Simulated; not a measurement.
# Zn2C2O6, a composed functional: a self-consistent calculation at fixed positions

Program: an electronic-structure code (development build), plane waves with its own PAW datasets. The cell is a slab in vacuum. It was generated, and needn't be a real material.

## Input

Lengths are in Å, energies in eV and positions fractional. Keys for the starting density, mixing and convergence are left out.

```yaml
crystal:
  lattice:
    - [4.533775, 0.0, 0.0]
    - [-1.992057, -5.232632, 0.0]
    - [0.0, 0.0, 19.93059101]
  atoms:
    - { symbol: Zn, position: [0.868532, 0.079466, 0.47471564] }
    - { symbol: Zn, position: [0.154506, 0.684579, 0.57258012] }
    - { symbol: C, position: [0.198375, 0.777786, 0.42750376] }
    - { symbol: C, position: [0.519246, 0.383076, 0.52846528] }
    - { symbol: O, position: [0.481531, 0.779019, 0.42648008] }
    - { symbol: O, position: [0.087101, 0.818654, 0.4817233] }
    - { symbol: O, position: [0.63679, 0.924506, 0.56482345] }
    - { symbol: O, position: [0.227018, 0.39343, 0.52100553] }
    - { symbol: O, position: [0.59664, 0.319041, 0.47269797] }
    - { symbol: O, position: [0.651365, 0.44337, 0.57351992] }
kpoints:
  mp_grid: { grid: [4, 4, 1], shift: [0.0, 0.5, 0.0] }
magnetization:
  spin_polarized: false
scf:
  occupations: { method: cold, width: 0.0457 }
  lower_state_search: "off"
hamiltonian:
  pseudopotentials: { kind: paw }
  xc: { exchange: r2scan, correlation: pbe }
efield:
  axis: 3
  dipole_correction: true
basis:
  ecutwfc: 500
```

## Result

- Free energy: -10554.8516 eV per cell, -1055.4852 eV per atom (its zero depends on the PAW datasets)
- Energy extrapolated to zero smearing: -10554.8513 eV per cell
- Valence electrons: 68
- k-points at the start of the run: 8
- Spin: not polarised

Electrons near each atom are the smooth valence density's integral over a sphere (radii in Å: Zn 1.40, C 1.06, O 0.95). The spheres may overlap, only waves up to 11 Å⁻¹ are summed, and the values aren't ionic charges.

| Atom | Electrons |
|---|---|
| Zn 1 | 11.20 |
| Zn 2 | 11.09 |
| C 3 | 5.11 |
| C 4 | 6.98 |
| O 5 | 5.85 |
| O 6 | 6.01 |
| O 7 | 5.46 |
| O 8 | 5.94 |
| O 9 | 6.04 |
| O 10 | 6.36 |

Long-wave Fourier components of the smooth valence density, as its integral over the cell times exp(-iG·r), in electrons:

| h k l | d, Å | Re | Im |
|---|---|---|---|
| 0 0 1 | 19.931 | -63.6 | 3.77 |
| 0 0 2 | 9.965 | 51.7 | -6.39 |
| 0 0 3 | 6.644 | -35.1 | 7.03 |
| 0 1 0 | 5.233 | -0.50 | 7.86 |
| 0 1 1 | 5.061 | -0.58 | -11.1 |
| 0 1 -1 | 5.061 | 0.82 | -1.20 |
| 0 0 4 | 4.983 | 17.7 | -5.37 |
| 0 1 2 | 4.633 | 2.34 | 10.5 |
| 0 1 -2 | 4.633 | -0.52 | -7.47 |
| 1 0 0 | 4.237 | -0.92 | -0.15 |
| 1 0 1 | 4.144 | 0.81 | 0.27 |
| 1 0 -1 | 4.144 | -0.13 | -0.48 |
| 0 1 3 | 4.111 | -4.41 | -6.85 |
| 0 1 -3 | 4.111 | -0.14 | 16.1 |

This state isn't known to be the ground state.
